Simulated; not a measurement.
# BaF8B2, r2SCAN: a self-consistent calculation at fixed positions

Program: an electronic-structure code (development build), plane waves with its own PAW datasets. The cell is strained, with displaced atoms. It was generated, and needn't be a real material.

## Input

Lengths are in Å, energies in eV and positions fractional. Keys for the starting density, mixing and convergence are left out.

```yaml
crystal:
  lattice:
    - [0.0333, 4.881833, -0.082752]
    - [6.230932, -2.399361, 0.042793]
    - [1.769391, 0.08474, -4.362883]
  atoms:
    - { symbol: Ba, position: [0.002763, 0.002802, 0.994265] }
    - { symbol: F, position: [0.601726, 0.206015, 0.083668] }
    - { symbol: F, position: [0.387157, 0.794876, 0.916387] }
    - { symbol: F, position: [0.753367, 0.533742, 0.152277] }
    - { symbol: F, position: [0.222088, 0.447202, 0.869924] }
    - { symbol: F, position: [0.39198, 0.239052, 0.44329] }
    - { symbol: F, position: [0.163768, 0.773811, 0.530155] }
    - { symbol: F, position: [0.5894, 0.776715, 0.5425] }
    - { symbol: F, position: [0.835744, 0.229931, 0.482638] }
    - { symbol: B, position: [0.664548, 0.307923, 0.286502] }
    - { symbol: B, position: [0.331678, 0.70035, 0.722641] }
kpoints:
  mp_grid: { grid: [4, 3, 4], shift: [0.0, 0.5, 0.0] }
magnetization:
  spin_polarized: false
scf:
  occupations: { method: fermi_dirac, width: 0.0198 }
  lower_state_search: "off"
hamiltonian:
  pseudopotentials: { kind: paw }
  xc: r2scan
basis:
  ecutwfc: 500
```

## Result

- Free energy: -12769.2842 eV per cell, -1160.8440 eV per atom (its zero depends on the PAW datasets)
- Energy extrapolated to zero smearing: -12769.2842 eV per cell
- Valence electrons: 72
- k-points at the start of the run: 26
- Spin: not polarised

Electrons near each atom are the smooth valence density's integral over a sphere (radii in Å: Ba 1.40, F 0.96, B 1.15). The spheres may overlap, only waves up to 11 Å⁻¹ are summed, and the values aren't ionic charges.

| Atom | Electrons |
|---|---|
| Ba 1 | 7.29 |
| F 2 | 6.94 |
| F 3 | 6.99 |
| F 4 | 6.94 |
| F 5 | 6.84 |
| F 6 | 6.95 |
| F 7 | 6.93 |
| F 8 | 6.96 |
| F 9 | 6.90 |
| B 10 | 7.40 |
| B 11 | 7.42 |

Long-wave Fourier components of the smooth valence density, as its integral over the cell times exp(-iG·r), in electrons:

| h k l | d, Å | Re | Im |
|---|---|---|---|
| 0 1 0 | 5.790 | -0.23 | -1.01 |
| 1 -1 0 | 4.497 | -8.41 | 0.09 |
| 1 0 0 | 4.496 | -8.45 | -0.98 |
| 0 0 1 | 4.361 | -0.74 | -0.36 |
| 0 1 1 | 4.358 | -14.2 | 0.49 |
| 1 0 1 | 3.450 | 14.8 | 0.88 |
| 1 -1 -1 | 3.327 | 17.1 | 0.97 |
| 1 -2 0 | 3.028 | 6.43 | 1.94 |
| 1 1 0 | 3.027 | 8.56 | -0.71 |
| 0 1 -1 | 2.986 | 6.73 | -1.57 |
| 0 2 1 | 2.983 | 14.9 | -1.13 |
| 1 -1 1 | 2.965 | -14.4 | -1.39 |
| 1 1 1 | 2.963 | 0.67 | 0.65 |
| 0 2 0 | 2.895 | -19.2 | 2.43 |

This state isn't known to be the ground state.
